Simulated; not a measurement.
# ScAg, a composed functional: a self-consistent calculation at fixed positions

Program: an electronic-structure code (development build), plane waves with its own PAW datasets. The cell is a known structure type with other elements put in, at an estimated volume. It was generated, and needn't be a real material.

## Input

Lengths are in Å, energies in eV and positions fractional. Keys for the starting density, mixing and convergence are left out.

```yaml
crystal:
  lattice:
    - [3.36649, 0.0, 0.0]
    - [0.0, 3.36649, 0.0]
    - [0.0, 0.0, 3.36649]
  atoms:
    - { symbol: Sc, position: [0.5, 0.5, 0.5] }
    - { symbol: Ag, position: [0.0, 0.0, 0.0] }
kpoints:
  mp_grid: { grid: [5, 5, 5], shift: [0.0, 0.0, 0.0] }
magnetization:
  spin_polarized: false
scf:
  occupations: { method: gaussian, width: 0.0166 }
  lower_state_search: "off"
hamiltonian:
  pseudopotentials: { kind: paw }
  xc: { exchange: r2scan, correlation: pbesol }
basis:
  ecutwfc: 500
```

## Result

- Free energy: -9756.8957 eV per cell, -4878.4478 eV per atom (its zero depends on the PAW datasets)
- Energy extrapolated to zero smearing: -9756.8953 eV per cell
- Valence electrons: 30
- k-points at the start of the run: 10
- Spin: not polarised

Electrons near each atom are the smooth valence density's integral over a sphere (radii in Å: Sc 1.40, Ag 1.40). The spheres may overlap, only waves up to 11 Å⁻¹ are summed, and the values aren't ionic charges.

| Atom | Electrons |
|---|---|
| Sc 1 | 9.48 |
| Ag 2 | 18.27 |

Long-wave Fourier components of the smooth valence density, as its integral over the cell times exp(-iG·r), in electrons:

| h k l | d, Å | Re | Im |
|---|---|---|---|
| 0 0 1 | 3.366 | 6.82 | 0.00 |
| 0 1 0 | 3.366 | 6.82 | 0.00 |
| 1 0 0 | 3.366 | 6.82 | 0.00 |
| 0 1 1 | 2.381 | 15.3 | 0.00 |
| 0 1 -1 | 2.381 | 15.3 | 0.00 |
| 1 0 1 | 2.381 | 15.3 | 0.00 |
| 1 0 -1 | 2.381 | 15.3 | 0.00 |
| 1 1 0 | 2.381 | 15.3 | 0.00 |
| 1 -1 0 | 2.381 | 15.3 | 0.00 |
| 1 1 1 | 1.944 | 3.95 | 0.00 |
| 1 1 -1 | 1.944 | 3.95 | 0.00 |
| 1 -1 1 | 1.944 | 3.95 | 0.00 |
| 1 -1 -1 | 1.944 | 3.95 | 0.00 |
| 0 0 2 | 1.683 | 9.38 | 0.00 |

This state isn't known to be the ground state.
